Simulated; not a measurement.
# NaScSe2Cd, r2SCAN: a self-consistent calculation at fixed positions

Program: an electronic-structure code (development build), plane waves with its own PAW datasets. The cell is a crystal's, with a point defect. It was generated, and needn't be a real material.

## Input

Lengths are in Å, energies in eV and positions fractional. Keys for the starting density, mixing and convergence are left out.

```yaml
crystal:
  lattice:
    - [2.180318, 3.599003, -0.031469]
    - [-2.037243, 3.516399, 0.005746]
    - [-0.113239, -2.397955, 7.575494]
  atoms:
    - { symbol: Na, position: [0.993098, 0.001132, 0.999339] }
    - { symbol: Sc, position: [0.498001, 0.49224, 0.498373] }
    - { symbol: Se, position: [0.255042, 0.231675, 0.713359] }
    - { symbol: Se, position: [0.771858, 0.738127, 0.280066] }
    - { symbol: Cd, position: [0.547276, 0.632746, 0.847507] }
kpoints:
  mp_grid: { grid: [5, 5, 3], shift: [0.0, 0.0, 0.5] }
magnetization:
  spin_polarized: false
scf:
  occupations: { method: fermi_dirac, width: 0.0783 }
  lower_state_search: "off"
hamiltonian:
  pseudopotentials: { kind: paw }
  xc: r2scan
basis:
  ecutwfc: 500
```

## Result

- Free energy: -22856.4301 eV per cell, -4571.2860 eV per atom (its zero depends on the PAW datasets)
- Energy extrapolated to zero smearing: -22856.4095 eV per cell
- Valence electrons: 72
- k-points at the start of the run: 38
- Spin: not polarised

Electrons near each atom are the smooth valence density's integral over a sphere (radii in Å: Na 1.40, Sc 1.40, Se 1.40, Cd 1.40). The spheres may overlap, only waves up to 11 Å⁻¹ are summed, and the values aren't ionic charges.

| Atom | Electrons |
|---|---|
| Na 1 | 8.42 |
| Sc 2 | 9.36 |
| Se 3 | 15.32 |
| Se 4 | 14.99 |
| Cd 5 | 19.13 |

Long-wave Fourier components of the smooth valence density, as its integral over the cell times exp(-iG·r), in electrons:

| h k l | d, Å | Re | Im |
|---|---|---|---|
| 0 0 1 | 7.566 | 3.05 | 14.9 |
| 0 0 2 | 3.783 | -13.3 | 13.7 |
| 1 0 0 | 3.632 | -13.2 | 4.65 |
| 1 0 -1 | 3.529 | -14.1 | 16.9 |
| 0 1 0 | 3.527 | -9.54 | 10.7 |
| 1 1 -1 | 3.516 | -4.12 | -13.1 |
| 0 1 -1 | 3.390 | -6.07 | 12.6 |
| 1 1 0 | 3.387 | -3.53 | -12.7 |
| 1 0 1 | 3.068 | 23.6 | -9.27 |
| 0 1 1 | 3.034 | 20.7 | 1.09 |
| 1 1 -2 | 3.022 | 20.0 | -1.41 |
| 1 0 -2 | 2.890 | 15.9 | 9.84 |
| 1 1 1 | 2.790 | 18.9 | -2.26 |
| 0 1 -2 | 2.788 | 20.4 | 5.10 |

This state isn't known to be the ground state.
